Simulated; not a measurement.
# KCo2S9, a composed functional: a self-consistent calculation at fixed positions

Program: an electronic-structure code (development build), plane waves with its own PAW datasets. The cell is a known structure type with other elements put in, then strained and with its atoms displaced. It was generated, and needn't be a real material.

## Input

Lengths are in Å, energies in eV and positions fractional. Keys for the starting density, mixing and convergence are left out.

```yaml
crystal:
  lattice:
    - [4.146863, 7.201079, -0.050186]
    - [-4.198067, 7.230642, -0.085136]
    - [0.016848, -0.037662, 4.024028]
  atoms:
    - { symbol: K, position: [0.989624, 0.978558, 0.963072] }
    - { symbol: Co, position: [0.335408, 0.259471, 0.932562] }
    - { symbol: Co, position: [0.641266, 0.68968, 0.949422] }
    - { symbol: S, position: [0.222944, 0.189351, 0.550574] }
    - { symbol: S, position: [0.789956, 0.436491, 0.405834] }
    - { symbol: S, position: [0.605047, 0.221549, 0.445246] }
    - { symbol: S, position: [0.785447, 0.806693, 0.523398] }
    - { symbol: S, position: [0.220971, 0.530178, 0.462522] }
    - { symbol: S, position: [0.410603, 0.802916, 0.529361] }
    - { symbol: S, position: [0.952296, 0.532406, 0.028881] }
    - { symbol: S, position: [0.496801, 0.476921, 0.986222] }
    - { symbol: S, position: [0.48868, 0.997719, 0.031223] }
kpoints:
  mp_grid: { grid: [3, 3, 5], shift: [0.5, 0.5, 0.0] }
magnetization:
  spin_polarized: false
scf:
  occupations: { method: fermi_dirac }
  lower_state_search: "off"
hamiltonian:
  pseudopotentials: { kind: paw }
  xc:
    exchange: { pbe: { weight: 1.0, kappa: 0.617, mu: 0.2437 } }
    correlation: lda
basis:
  ecutwfc: 420
```

## Result

- Free energy: -20167.6614 eV per cell, -1680.6385 eV per atom (its zero depends on the PAW datasets)
- Energy extrapolated to zero smearing: -20167.4442 eV per cell
- Valence electrons: 97
- k-points at the start of the run: 23
- Spin: not polarised

Electrons near each atom are the smooth valence density's integral over a sphere (radii in Å: K 1.40, Co 1.39, S 1.32). The spheres may overlap, only waves up to 11 Å⁻¹ are summed, and the values aren't ionic charges.

| Atom | Electrons |
|---|---|
| K 1 | 7.79 |
| Co 2 | 17.11 |
| Co 3 | 16.64 |
| S 4 | 5.32 |
| S 5 | 5.05 |
| S 6 | 5.01 |
| S 7 | 5.06 |
| S 8 | 5.01 |
| S 9 | 5.10 |
| S 10 | 5.13 |
| S 11 | 5.00 |
| S 12 | 5.51 |

Long-wave Fourier components of the smooth valence density, as its integral over the cell times exp(-iG·r), in electrons:

| h k l | d, Å | Re | Im |
|---|---|---|---|
| 0 1 0 | 7.246 | -7.62 | -0.83 |
| 1 1 0 | 7.215 | -22.9 | -3.74 |
| 1 0 0 | 7.202 | -20.0 | 0.52 |
| 1 2 0 | 4.180 | 23.7 | 7.64 |
| 1 -1 0 | 4.172 | 27.2 | -5.15 |
| 2 1 0 | 4.155 | 25.6 | 10.2 |
| 0 0 1 | 4.023 | 22.0 | 8.87 |
| 0 2 0 | 3.623 | -13.8 | -4.64 |
| 2 2 0 | 3.607 | 4.25 | 3.73 |
| 2 0 0 | 3.601 | -4.24 | 2.44 |
| 0 1 -1 | 3.542 | -1.24 | -1.24 |
| 1 1 -1 | 3.542 | -12.3 | 2.30 |
| 1 0 -1 | 3.516 | -13.7 | 4.95 |
| 1 0 1 | 3.509 | -5.43 | -3.68 |

This state isn't known to be the ground state.
